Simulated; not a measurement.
# Be4Ba2LaS6, a composed functional: a self-consistent calculation at fixed positions

Program: an electronic-structure code (development build), plane waves with its own PAW datasets. The cell is a crystal's, with a point defect. It was generated, and needn't be a real material.

## Input

Lengths are in Å, energies in eV and positions fractional. Keys for the starting density, mixing and convergence are left out.

```yaml
crystal:
  lattice:
    - [0.031758, 4.086096, -0.01329]
    - [6.504165, -1.990823, 0.124685]
    - [0.691842, 0.042173, -10.909223]
  atoms:
    - { symbol: Be, position: [0.022157, 0.032295, 0.754273] }
    - { symbol: Be, position: [0.007111, 0.993036, 0.003298] }
    - { symbol: Ba, position: [0.263737, 0.501269, 0.287953] }
    - { symbol: Ba, position: [0.743244, 0.502798, 0.700691] }
    - { symbol: La, position: [0.505128, 0.996942, 0.498217] }
    - { symbol: S, position: [0.175526, 0.317615, 0.901584] }
    - { symbol: S, position: [0.836198, 0.688185, 0.109062] }
    - { symbol: S, position: [0.109525, 0.25551, 0.549146] }
    - { symbol: S, position: [0.860798, 0.734827, 0.451613] }
    - { symbol: Be, position: [0.321963, 0.696796, 0.975481] }
    - { symbol: Be, position: [0.648986, 0.292068, 0.034093] }
    - { symbol: S, position: [0.408049, 0.835654, 0.731748] }
    - { symbol: S, position: [0.5856, 0.169073, 0.254264] }
kpoints:
  mp_grid: { grid: [5, 3, 2], shift: [0.0, 0.5, 0.5] }
magnetization:
  spin_polarized: false
scf:
  occupations: { method: cold, width: 0.023 }
  lower_state_search: "off"
hamiltonian:
  pseudopotentials: { kind: paw }
  xc: { exchange: r2scan, correlation: pbe }
basis:
  ecutwfc: 500
```

## Result

- Free energy: -24012.6036 eV per cell, -1847.1234 eV per atom (its zero depends on the PAW datasets)
- Energy extrapolated to zero smearing: -24012.6033 eV per cell
- Valence electrons: 75
- k-points at the start of the run: 15
- Spin: not polarised

Electrons near each atom are the smooth valence density's integral over a sphere (radii in Å: Be 1.31, Ba 1.40, La 1.40, S 1.32). The spheres may overlap, only waves up to 11 Å⁻¹ are summed, and the values aren't ionic charges.

| Atom | Electrons |
|---|---|
| Be 1 | 1.33 |
| Be 2 | 1.41 |
| Ba 3 | 7.42 |
| Ba 4 | 7.42 |
| La 5 | 8.33 |
| S 6 | 5.32 |
| S 7 | 5.34 |
| S 8 | 5.49 |
| S 9 | 5.50 |
| Be 10 | 1.21 |
| Be 11 | 1.19 |
| S 12 | 5.42 |
| S 13 | 5.33 |

Long-wave Fourier components of the smooth valence density, as its integral over the cell times exp(-iG·r), in electrons:

| h k l | d, Å | Re | Im |
|---|---|---|---|
| 0 0 1 | 10.920 | -12.3 | 0.91 |
| 0 1 0 | 6.514 | -4.05 | 0.24 |
| 0 1 1 | 5.709 | -6.52 | 0.88 |
| 0 1 -1 | 5.486 | -5.51 | -2.04 |
| 0 0 2 | 5.460 | -0.66 | -1.68 |
| 0 1 2 | 4.281 | 13.0 | 0.57 |
| 0 1 -2 | 4.094 | 7.02 | -0.20 |
| 1 0 0 | 3.916 | -3.09 | 0.33 |
| 1 -1 0 | 3.881 | -1.63 | 0.07 |
| 1 0 1 | 3.710 | 4.16 | -0.14 |
| 1 -1 -1 | 3.665 | 3.91 | -0.88 |
| 1 0 -1 | 3.663 | 3.27 | -2.16 |
| 1 -1 1 | 3.649 | 4.56 | -0.01 |
| 0 0 3 | 3.640 | -2.22 | 0.78 |

This state isn't known to be the ground state.
